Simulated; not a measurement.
# Ta8Al2C6, r2SCAN: a self-consistent calculation at fixed positions

Program: an electronic-structure code (development build), plane waves with its own PAW datasets. The cell matches entry 4307746 of the Crystallography Open Database, at 1.016 times its volume per atom.

## Input

Lengths are in Å, energies in eV and positions fractional. Keys for the starting density, mixing and convergence are left out.

```yaml
crystal:
  lattice:
    - [1.564505, 2.709802, 0.0]
    - [-1.564505, 2.709802, 0.0]
    - [0.0, 0.0, 24.240458]
  atoms:
    - { symbol: Ta, position: [0.3333, 0.3334, 0.0548] }
    - { symbol: Ta, position: [0.6666, 0.6667, 0.5548] }
    - { symbol: Ta, position: [0.3333, 0.3334, 0.4452] }
    - { symbol: Ta, position: [0.6667, 0.6667, 0.9452] }
    - { symbol: Ta, position: [0.0, 0.0, 0.15801] }
    - { symbol: Ta, position: [0.0, 0.0, 0.65801] }
    - { symbol: Ta, position: [0.0, 0.0, 0.34199] }
    - { symbol: Ta, position: [0.0, 0.0, 0.84199] }
    - { symbol: Al, position: [0.3333, 0.3334, 0.25] }
    - { symbol: Al, position: [0.6666, 0.6667, 0.75] }
    - { symbol: C, position: [0.6667, 0.6666, 0.1079] }
    - { symbol: C, position: [0.3334, 0.3333, 0.6079] }
    - { symbol: C, position: [0.6667, 0.6666, 0.3921] }
    - { symbol: C, position: [0.3333, 0.3333, 0.8921] }
    - { symbol: C, position: [0.0, 0.0, 0.0] }
    - { symbol: C, position: [0.0, 0.0, 0.5] }
kpoints:
  mp_grid: { grid: [7, 7, 1], shift: [0.0, 0.0, 0.5] }
magnetization:
  spin_polarized: false
scf:
  occupations: { method: fermi_dirac }
  lower_state_search: "off"
hamiltonian:
  pseudopotentials: { kind: paw }
  xc: r2scan
basis:
  ecutwfc: 500
```

## Result

- Free energy: -82155.9913 eV per cell, -5134.7495 eV per atom (its zero depends on the PAW datasets)
- Energy extrapolated to zero smearing: -82155.8938 eV per cell
- Valence electrons: 134
- k-points at the start of the run: 25
- Spin: not polarised

Electrons near each atom are the smooth valence density's integral over a sphere (radii in Å: Ta 1.40, Al 1.40, C 1.06). The spheres may overlap, only waves up to 11 Å⁻¹ are summed, and the values aren't ionic charges.

| Atom | Electrons |
|---|---|
| Ta 1 | 11.59 |
| Ta 2 | 11.59 |
| Ta 3 | 11.59 |
| Ta 4 | 11.59 |
| Ta 5 | 11.46 |
| Ta 6 | 11.46 |
| Ta 7 | 11.46 |
| Ta 8 | 11.46 |
| Al 9 | 2.16 |
| Al 10 | 2.16 |
| C 11 | 4.15 |
| C 12 | 4.15 |
| C 13 | 4.15 |
| C 14 | 4.15 |
| C 15 | 4.08 |
| C 16 | 4.08 |

Long-wave Fourier components of the smooth valence density, as its integral over the cell times exp(-iG·r), in electrons:

| h k l | d, Å | Re | Im |
|---|---|---|---|
| 0 0 2 | 12.120 | 23.8 | 0.00 |
| 0 0 4 | 6.060 | -22.6 | 0.00 |
| 0 0 6 | 4.040 | 12.9 | 0.00 |
| 0 0 8 | 3.030 | -14.7 | 0.00 |
| 0 1 0 | 2.710 | 11.2 | 0.00 |
| 1 0 0 | 2.710 | 11.2 | 0.00 |
| 1 1 0 | 2.710 | 11.2 | 0.00 |
| 1 0 1 | 2.693 | -2.56 | 0.00 |
| 1 0 -1 | 2.693 | 2.57 | 0.00 |
| 0 1 1 | 2.693 | -2.57 | 0.00 |
| 0 1 -1 | 2.693 | 2.57 | 0.00 |
| 1 1 1 | 2.693 | 2.56 | 0.00 |
| 1 1 -1 | 2.693 | -2.57 | 0.00 |
| 0 1 2 | 2.644 | -14.0 | 0.00 |

This state isn't known to be the ground state.
